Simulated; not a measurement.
# Ba3Au3Sb2, a composed functional: a self-consistent calculation at fixed positions

Program: an electronic-structure code (development build), plane waves with its own PAW datasets. The cell is a known structure type with other elements put in, at an estimated volume. It was generated, and needn't be a real material.

## Input

Lengths are in Å, energies in eV and positions fractional. Keys for the starting density, mixing and convergence are left out.

```yaml
crystal:
  lattice:
    - [6.300953, 0.0, 0.0]
    - [-3.150476, 5.45679, 0.0]
    - [-3.150476, 1.81893, 7.292484]
  atoms:
    - { symbol: Ba, position: [0.5, 0.5, 0.5] }
    - { symbol: Au, position: [0.5, 0.0, 0.0] }
    - { symbol: Au, position: [0.0, 0.5, 0.0] }
    - { symbol: Au, position: [0.5, 0.5, 0.0] }
    - { symbol: Sb, position: [0.2423, 0.7577, 0.7269] }
    - { symbol: Sb, position: [0.7577, 0.2423, 0.2731] }
    - { symbol: Ba, position: [0.0807, 0.9193, 0.2421] }
    - { symbol: Ba, position: [0.9193, 0.0807, 0.7579] }
kpoints:
  mp_grid: { grid: [4, 4, 3], shift: [0.0, 0.0, 0.0] }
magnetization:
  spin_polarized: false
scf:
  occupations: { method: fermi_dirac }
  lower_state_search: "off"
hamiltonian:
  pseudopotentials: { kind: paw }
  xc: { exchange: rpw86, correlation: none }
basis:
  ecutwfc: 420
```

## Result

- Free energy: -69981.7088 eV per cell, -8747.7136 eV per atom (its zero depends on the PAW datasets)
- Energy extrapolated to zero smearing: -69981.6261 eV per cell
- Valence electrons: 117
- k-points at the start of the run: 17
- Spin: not polarised

Electrons near each atom are the smooth valence density's integral over a sphere (radii in Å: Ba 1.40, Au 1.40, Sb 1.40). The spheres may overlap, only waves up to 11 Å⁻¹ are summed, and the values aren't ionic charges.

| Atom | Electrons |
|---|---|
| Ba 1 | 7.31 |
| Au 2 | 17.86 |
| Au 3 | 17.86 |
| Au 4 | 17.86 |
| Sb 5 | 13.25 |
| Sb 6 | 13.25 |
| Ba 7 | 7.39 |
| Ba 8 | 7.39 |

Long-wave Fourier components of the smooth valence density, as its integral over the cell times exp(-iG·r), in electrons:

| h k l | d, Å | Re | Im |
|---|---|---|---|
| 0 0 1 | 7.293 | 41.2 | 0.00 |
| 1 -1 -1 | 5.295 | -9.82 | 0.00 |
| 1 0 0 | 5.295 | -9.81 | 0.00 |
| 0 1 0 | 5.295 | -9.81 | 0.00 |
| 1 0 -1 | 4.883 | -26.8 | 0.00 |
| 1 -1 0 | 4.883 | -26.8 | 0.00 |
| 0 1 1 | 4.883 | -26.8 | 0.00 |
| 1 0 1 | 3.863 | 7.33 | 0.00 |
| 1 -1 -2 | 3.863 | 7.34 | 0.00 |
| 0 1 -1 | 3.863 | 7.33 | 0.00 |
| 0 0 2 | 3.646 | 16.5 | 0.00 |
| 1 0 -2 | 3.414 | -19.0 | 0.00 |
| 0 1 2 | 3.414 | -19.0 | 0.00 |
| 1 -1 1 | 3.414 | -19.0 | 0.00 |

This state isn't known to be the ground state.
